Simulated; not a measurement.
# Ba2Cd2Sb2F2, r2SCAN: a self-consistent calculation at fixed positions

Program: an electronic-structure code (development build), plane waves with its own PAW datasets. The cell is a known structure type with other elements put in, at an estimated volume, with no exact symmetry. It was generated, and needn't be a real material.

## Input

Lengths are in Å, energies in eV and positions fractional. Keys for the starting density, mixing and convergence are left out.

```yaml
crystal:
  lattice:
    - [4.52941451, -0.02011326, 0.08907287]
    - [-0.02011326, 4.54223915, 0.04507206]
    - [0.18945844, 0.095868, 10.12512838]
  atoms:
    - { symbol: Ba, position: [0.242879, 0.257105, 0.35443] }
    - { symbol: Ba, position: [0.741577, 0.771156, 0.634986] }
    - { symbol: Cd, position: [0.250629, 0.740527, 0.9916] }
    - { symbol: Cd, position: [0.739032, 0.261915, 0.002259] }
    - { symbol: Sb, position: [0.241591, 0.265187, 0.807064] }
    - { symbol: Sb, position: [0.796517, 0.71178, 0.201806] }
    - { symbol: F, position: [0.266717, 0.713015, 0.503899] }
    - { symbol: F, position: [0.735977, 0.241323, 0.499983] }
kpoints:
  mp_grid: { grid: [4, 4, 2], shift: [0.5, 0.5, 0.5] }
magnetization:
  spin_polarized: false
scf:
  occupations: { method: fermi_dirac }
  lower_state_search: "off"
hamiltonian:
  pseudopotentials: { kind: paw }
  xc: r2scan
basis:
  ecutwfc: 500
```

## Result

- Free energy: -43093.0226 eV per cell, -5386.6278 eV per atom (its zero depends on the PAW datasets)
- Energy extrapolated to zero smearing: -43093.0225 eV per cell
- Valence electrons: 104
- k-points at the start of the run: 16
- Spin: not polarised

Electrons near each atom are the smooth valence density's integral over a sphere (radii in Å: Ba 1.40, Cd 1.40, Sb 1.40, F 0.96). The spheres may overlap, only waves up to 11 Å⁻¹ are summed, and the values aren't ionic charges.

| Atom | Electrons |
|---|---|
| Ba 1 | 7.35 |
| Ba 2 | 7.35 |
| Cd 3 | 18.68 |
| Cd 4 | 18.67 |
| Sb 5 | 13.18 |
| Sb 6 | 13.19 |
| F 7 | 6.73 |
| F 8 | 6.73 |

Long-wave Fourier components of the smooth valence density, as its integral over the cell times exp(-iG·r), in electrons:

| h k l | d, Å | Re | Im |
|---|---|---|---|
| 0 0 1 | 10.118 | 22.5 | 0.25 |
| 0 0 2 | 5.059 | 25.3 | 1.89 |
| 0 1 0 | 4.542 | -6.75 | -0.47 |
| 1 0 0 | 4.527 | 1.47 | -0.50 |
| 1 0 1 | 4.193 | 14.9 | -4.00 |
| 0 1 1 | 4.174 | 8.80 | 1.46 |
| 0 1 -1 | 4.113 | -13.8 | -2.94 |
| 1 0 -1 | 4.074 | -12.3 | 1.90 |
| 1 0 2 | 3.440 | 17.0 | -0.56 |
| 0 1 2 | 3.413 | 18.1 | -0.15 |
| 0 0 3 | 3.373 | 7.89 | 4.22 |
| 0 1 -2 | 3.347 | -18.5 | -0.15 |
| 1 0 -2 | 3.311 | -26.0 | 1.04 |
| 1 -1 0 | 3.221 | -14.1 | -1.75 |

This state isn't known to be the ground state.
